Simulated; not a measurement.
# BTmRh3, r2SCAN: a self-consistent calculation at fixed positions

Program: an electronic-structure code (development build), plane waves with its own PAW datasets. The cell matches entry 1511316 of the Crystallography Open Database, at 1.057 times its volume per atom.

## Input

Lengths are in Å, energies in eV and positions fractional. Keys for the starting density, mixing and convergence are left out.

```yaml
crystal:
  lattice:
    - [4.206565, 0.0, 0.0]
    - [0.0, 4.206565, 0.0]
    - [0.0, 0.0, 4.206565]
  atoms:
    - { symbol: B, position: [0.5, 0.5, 0.5] }
    - { symbol: Tm, position: [0.0, 0.0, 0.0] }
    - { symbol: Rh, position: [0.0, 0.5, 0.5] }
    - { symbol: Rh, position: [0.5, 0.0, 0.5] }
    - { symbol: Rh, position: [0.5, 0.5, 0.0] }
kpoints:
  mp_grid: { grid: [4, 4, 4], shift: [0.5, 0.5, 0.5] }
magnetization:
  spin_polarized: false
scf:
  occupations: { method: fermi_dirac }
  lower_state_search: standard
hamiltonian:
  pseudopotentials: { kind: paw }
  xc: r2scan
basis:
  ecutwfc: 500
```

## Result

- Free energy: -32327.7243 eV per cell, -6465.5449 eV per atom (its zero depends on the PAW datasets)
- Energy extrapolated to zero smearing: -32327.5094 eV per cell
- Valence electrons: 77
- k-points at the start of the run: 32 (the crystal's symmetry wasn't imposed)
- Spin: not polarised

Electrons near each atom are the smooth valence density's integral over a sphere (radii in Å: B 1.15, Tm 1.40, Rh 1.40). The spheres may overlap, only waves up to 11 Å⁻¹ are summed, and the values aren't ionic charges.

| Atom | Electrons |
|---|---|
| B 1 | 3.35 |
| Tm 2 | 20.98 |
| Rh 3 | 16.40 |
| Rh 4 | 16.40 |
| Rh 5 | 16.40 |

Long-wave Fourier components of the smooth valence density, as its integral over the cell times exp(-iG·r), in electrons:

| h k l | d, Å | Re | Im |
|---|---|---|---|
| 0 0 1 | 4.207 | 3.18 | 0.00 |
| 0 1 0 | 4.207 | 3.18 | 0.00 |
| 1 0 0 | 4.207 | 3.18 | 0.00 |
| 0 1 1 | 2.974 | 6.30 | 0.00 |
| 0 1 -1 | 2.974 | 6.30 | 0.00 |
| 1 0 1 | 2.974 | 6.30 | 0.00 |
| 1 0 -1 | 2.974 | 6.30 | 0.00 |
| 1 1 0 | 2.974 | 6.30 | 0.00 |
| 1 -1 0 | 2.974 | 6.30 | 0.00 |
| 1 1 1 | 2.429 | 38.7 | 0.00 |
| 1 1 -1 | 2.429 | 38.7 | 0.00 |
| 1 -1 1 | 2.429 | 38.7 | 0.00 |
| 1 -1 -1 | 2.429 | 38.7 | 0.00 |
| 0 0 2 | 2.103 | 34.2 | 0.00 |

This state isn't known to be the ground state.
